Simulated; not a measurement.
# EuGeSe4Li2, a composed functional: a self-consistent calculation at fixed positions

Program: an electronic-structure code (development build), plane waves with its own PAW datasets. The cell is a known structure type with other elements put in, at an estimated volume. It was generated, and needn't be a real material.

## Input

Lengths are in Å, energies in eV and positions fractional. Keys for the starting density, mixing and convergence are left out.

```yaml
crystal:
  lattice:
    - [-3.454097, 3.454097, 4.061719]
    - [3.454097, -3.454097, 4.061719]
    - [3.454097, 3.454097, -4.061719]
  atoms:
    - { symbol: Eu, position: [0.0, 0.0, 0.0] }
    - { symbol: Ge, position: [0.5, 0.5, 0.0] }
    - { symbol: Se, position: [0.46722, 0.46722, 0.60724] }
    - { symbol: Se, position: [0.53278, 0.14002, 0.0] }
    - { symbol: Se, position: [0.85998, 0.85998, 0.39276] }
    - { symbol: Se, position: [0.14002, 0.53278, 0.0] }
    - { symbol: Li, position: [0.75, 0.25, 0.5] }
    - { symbol: Li, position: [0.25, 0.75, 0.5] }
kpoints:
  mp_grid: { grid: [4, 4, 4], shift: [0.5, 0.5, 0.5] }
magnetization:
  spin_polarized: false
scf:
  occupations: { method: gaussian, width: 0.0782 }
  lower_state_search: "off"
hamiltonian:
  pseudopotentials: { kind: paw }
  xc: { exchange: pbe, correlation: lda }
basis:
  ecutwfc: 420
```

## Result

- Free energy: -35616.2065 eV per cell, -4452.0258 eV per atom (its zero depends on the PAW datasets)
- Energy extrapolated to zero smearing: -35616.1654 eV per cell
- Valence electrons: 101
- k-points at the start of the run: 11
- Spin: not polarised

Electrons near each atom are the smooth valence density's integral over a sphere (radii in Å: Eu 1.40, Ge 1.40, Se 1.40, Li 1.40). The spheres may overlap, only waves up to 11 Å⁻¹ are summed, and the values aren't ionic charges.

| Atom | Electrons |
|---|---|
| Eu 1 | 14.67 |
| Ge 2 | 13.20 |
| Se 3 | 15.15 |
| Se 4 | 15.15 |
| Se 5 | 15.15 |
| Se 6 | 15.15 |
| Li 7 | 2.68 |
| Li 8 | 2.68 |

Long-wave Fourier components of the smooth valence density, as its integral over the cell times exp(-iG·r), in electrons:

| h k l | d, Å | Re | Im |
|---|---|---|---|
| 0 1 0 | 5.263 | -8.02 | 0.00 |
| 0 1 -1 | 5.263 | -8.02 | 0.00 |
| 1 0 0 | 5.263 | -8.02 | 0.00 |
| 1 0 -1 | 5.263 | -8.02 | 0.00 |
| 0 0 1 | 4.885 | 26.2 | 0.00 |
| 1 -1 0 | 4.885 | 26.2 | 0.00 |
| 1 1 -1 | 4.062 | -5.30 | 0.00 |
| 1 -1 1 | 3.454 | -12.2 | 0.00 |
| 1 -1 -1 | 3.454 | -12.2 | 0.00 |
| 0 2 -1 | 3.123 | 21.4 | -35.5 |
| 1 1 0 | 3.123 | 21.4 | 35.5 |
| 1 1 -2 | 3.123 | 21.4 | 35.5 |
| 2 0 -1 | 3.123 | 21.4 | -35.5 |
| 0 1 1 | 2.888 | 5.73 | -21.7 |

A later search on this cell and these settings reached a state 15 meV per atom lower, so the state above isn't the ground state.
